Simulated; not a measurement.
# Y3OSb, revPBE: a self-consistent calculation at fixed positions

Program: an electronic-structure code (development build), plane waves with its own PAW datasets. The cell is a crystal's, with a point defect. It was generated, and needn't be a real material.

## Input

Lengths are in Å, energies in eV and positions fractional. Keys for the starting density, mixing and convergence are left out.

```yaml
crystal:
  lattice:
    - [4.832655, -0.023285, 0.05617]
    - [-0.023285, 4.829554, 0.139641]
    - [0.05617, 0.139641, 4.799009]
  atoms:
    - { symbol: "Y", position: [0.497809, 0.488179, 0.004789] }
    - { symbol: "Y", position: [0.994399, 0.500934, 0.485822] }
    - { symbol: "Y", position: [0.479694, 0.99109, 0.505548] }
    - { symbol: O, position: [0.504767, 0.496213, 0.478358] }
    - { symbol: Sb, position: [0.002579, 0.99896, 0.000811] }
kpoints:
  mp_grid: { grid: [4, 4, 4], shift: [0.0, 0.5, 0.0] }
magnetization:
  spin_polarized: false
scf:
  occupations: { method: fermi_dirac, width: 0.0829 }
  lower_state_search: "off"
hamiltonian:
  pseudopotentials: { kind: paw }
  xc: revpbe
basis:
  ecutwfc: 420
```

## Result

- Free energy: -18624.3946 eV per cell, -3724.8789 eV per atom (its zero depends on the PAW datasets)
- Energy extrapolated to zero smearing: -18624.3378 eV per cell
- Valence electrons: 54
- k-points at the start of the run: 32
- Spin: not polarised

Electrons near each atom are the smooth valence density's integral over a sphere (radii in Å: Y 1.40, O 0.95, Sb 1.40). The spheres may overlap, only waves up to 11 Å⁻¹ are summed, and the values aren't ionic charges.

| Atom | Electrons |
|---|---|
| Y 1 | 9.02 |
| Y 2 | 9.00 |
| Y 3 | 9.00 |
| O 4 | 5.69 |
| Sb 5 | 13.12 |

Long-wave Fourier components of the smooth valence density, as its integral over the cell times exp(-iG·r), in electrons:

| h k l | d, Å | Re | Im |
|---|---|---|---|
| 1 0 0 | 4.832 | -1.24 | -0.90 |
| 0 1 0 | 4.823 | -1.29 | -0.15 |
| 0 0 1 | 4.792 | -1.21 | -1.45 |
| 0 1 1 | 3.503 | 8.52 | 0.90 |
| 1 0 1 | 3.443 | 8.56 | 0.21 |
| 1 -1 0 | 3.432 | 8.59 | -1.55 |
| 1 1 0 | 3.395 | 8.65 | -0.88 |
| 1 0 -1 | 3.363 | 8.40 | 0.12 |
| 0 1 -1 | 3.305 | 8.53 | -2.13 |
| 1 1 1 | 2.849 | 18.9 | 0.93 |
| 1 -1 -1 | 2.823 | 18.8 | 0.82 |
| 1 -1 1 | 2.758 | 18.1 | -0.22 |
| 1 1 -1 | 2.698 | 17.5 | 1.83 |
| 2 0 0 | 2.416 | 22.7 | 0.93 |

This state isn't known to be the ground state.
